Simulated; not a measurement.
# Eu2Cl6, r2SCAN: a self-consistent calculation at fixed positions

Program: an electronic-structure code (development build), plane waves with its own PAW datasets. The cell is a known structure type with other elements put in, then strained and with its atoms displaced. It was generated, and needn't be a real material.

## Input

Lengths are in Å, energies in eV and positions fractional. Keys for the starting density, mixing and convergence are left out.

```yaml
crystal:
  lattice:
    - [3.800031, 6.481509, -0.016063]
    - [-3.766375, 6.462078, -0.025462]
    - [0.005334, -0.013606, 4.249165]
  atoms:
    - { symbol: Eu, position: [0.315696, 0.34135, 0.215288] }
    - { symbol: Eu, position: [0.671563, 0.675775, 0.754121] }
    - { symbol: Cl, position: [0.371506, 0.943038, 0.278664] }
    - { symbol: Cl, position: [0.087147, 0.29111, 0.732552] }
    - { symbol: Cl, position: [0.668019, 0.434738, 0.244079] }
    - { symbol: Cl, position: [0.56149, 0.139548, 0.72731] }
    - { symbol: Cl, position: [0.919312, 0.699114, 0.249155] }
    - { symbol: Cl, position: [0.325765, 0.594495, 0.690037] }
kpoints:
  mp_grid: { grid: [3, 3, 4], shift: [0.5, 0.5, 0.0] }
magnetization:
  spin_polarized: false
scf:
  occupations: { method: gaussian, width: 0.244 }
  lower_state_search: standard
hamiltonian:
  pseudopotentials: { kind: paw }
  xc: r2scan
total_charge: 1
basis:
  ecutwfc: 500
```

## Result

- Free energy: -24070.2593 eV per cell, -3008.7824 eV per atom (its zero depends on the PAW datasets)
- Energy extrapolated to zero smearing: -24070.1516 eV per cell
- Valence electrons: 75
- k-points at the start of the run: 19
- Spin: not polarised

Electrons near each atom are the smooth valence density's integral over a sphere (radii in Å: Eu 1.40, Cl 1.28). The spheres may overlap, only waves up to 11 Å⁻¹ are summed, and the values aren't ionic charges.

| Atom | Electrons |
|---|---|
| Eu 1 | 14.46 |
| Eu 2 | 14.37 |
| Cl 3 | 6.14 |
| Cl 4 | 6.15 |
| Cl 5 | 6.17 |
| Cl 6 | 6.19 |
| Cl 7 | 6.18 |
| Cl 8 | 6.16 |

Long-wave Fourier components of the smooth valence density, as its integral over the cell times exp(-iG·r), in electrons:

| h k l | d, Å | Re | Im |
|---|---|---|---|
| 1 0 0 | 6.547 | -17.5 | -2.96 |
| 0 1 0 | 6.517 | -18.6 | -0.94 |
| 1 1 0 | 6.472 | -19.0 | -0.39 |
| 0 0 1 | 4.249 | -0.81 | -0.13 |
| 1 -1 0 | 3.783 | 16.5 | -2.16 |
| 2 1 0 | 3.756 | 12.1 | 0.34 |
| 1 2 0 | 3.740 | 11.8 | -0.84 |
| 0 1 -1 | 3.568 | 8.19 | -2.52 |
| 1 0 -1 | 3.566 | 12.5 | 1.93 |
| 1 0 1 | 3.562 | -11.9 | -1.48 |
| 1 1 -1 | 3.562 | -12.9 | 1.13 |
| 0 1 1 | 3.551 | -10.6 | -1.48 |
| 1 1 1 | 3.542 | 9.11 | 1.51 |
| 2 0 0 | 3.273 | -10.2 | -0.05 |

This state isn't known to be the ground state.
